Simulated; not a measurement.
# ZrBaO3, r2SCAN: a self-consistent calculation at fixed positions

Program: an electronic-structure code (development build), plane waves with its own PAW datasets. The cell is strained, with displaced atoms. It was generated, and needn't be a real material.

## Input

Lengths are in Å, energies in eV and positions fractional. Keys for the starting density, mixing and convergence are left out.

```yaml
crystal:
  lattice:
    - [4.126313, -0.015626, 0.132242]
    - [-0.015626, 4.020082, -0.024904]
    - [0.132242, -0.024904, 4.188916]
  atoms:
    - { symbol: Zr, position: [0.009981, 0.993066, 0.99354] }
    - { symbol: Ba, position: [0.506415, 0.502405, 0.49718] }
    - { symbol: O, position: [0.504324, 0.000322, 0.999617] }
    - { symbol: O, position: [0.999596, 0.50626, 0.000564] }
    - { symbol: O, position: [0.003368, 0.015807, 0.509223] }
kpoints:
  mp_grid: { grid: [5, 5, 4], shift: [0.0, 0.0, 0.0] }
magnetization:
  spin_polarized: false
scf:
  occupations: { method: fermi_dirac }
  lower_state_search: "off"
hamiltonian:
  pseudopotentials: { kind: paw }
  xc: r2scan
basis:
  ecutwfc: 500
```

## Result

- Free energy: -11875.0356 eV per cell, -2375.0071 eV per atom (its zero depends on the PAW datasets)
- Energy extrapolated to zero smearing: -11875.0356 eV per cell
- Valence electrons: 40
- k-points at the start of the run: 51
- Spin: not polarised

Electrons near each atom are the smooth valence density's integral over a sphere (radii in Å: Zr 1.40, Ba 1.40, O 0.95). The spheres may overlap, only waves up to 11 Å⁻¹ are summed, and the values aren't ionic charges.

| Atom | Electrons |
|---|---|
| Zr 1 | 10.70 |
| Ba 2 | 7.40 |
| O 3 | 5.80 |
| O 4 | 5.85 |
| O 5 | 5.79 |

Long-wave Fourier components of the smooth valence density, as its integral over the cell times exp(-iG·r), in electrons:

| h k l | d, Å | Re | Im |
|---|---|---|---|
| 0 0 1 | 4.182 | 7.73 | 0.53 |
| 1 0 0 | 4.120 | 7.70 | -0.23 |
| 0 1 0 | 4.020 | 7.64 | 0.09 |
| 1 0 1 | 3.033 | 4.80 | 0.27 |
| 0 1 -1 | 2.915 | 4.42 | 0.24 |
| 1 -1 0 | 2.888 | 4.28 | -0.41 |
| 0 1 1 | 2.881 | 4.35 | 1.39 |
| 1 1 0 | 2.867 | 4.22 | -0.52 |
| 1 0 -1 | 2.846 | 4.18 | -0.76 |
| 1 -1 1 | 2.437 | -9.31 | -0.42 |
| 1 1 1 | 2.405 | -9.08 | 1.12 |
| 1 1 -1 | 2.326 | -8.72 | 0.35 |
| 1 -1 -1 | 2.319 | -8.70 | -1.12 |
| 0 0 2 | 2.091 | 14.5 | -0.08 |

This state isn't known to be the ground state.
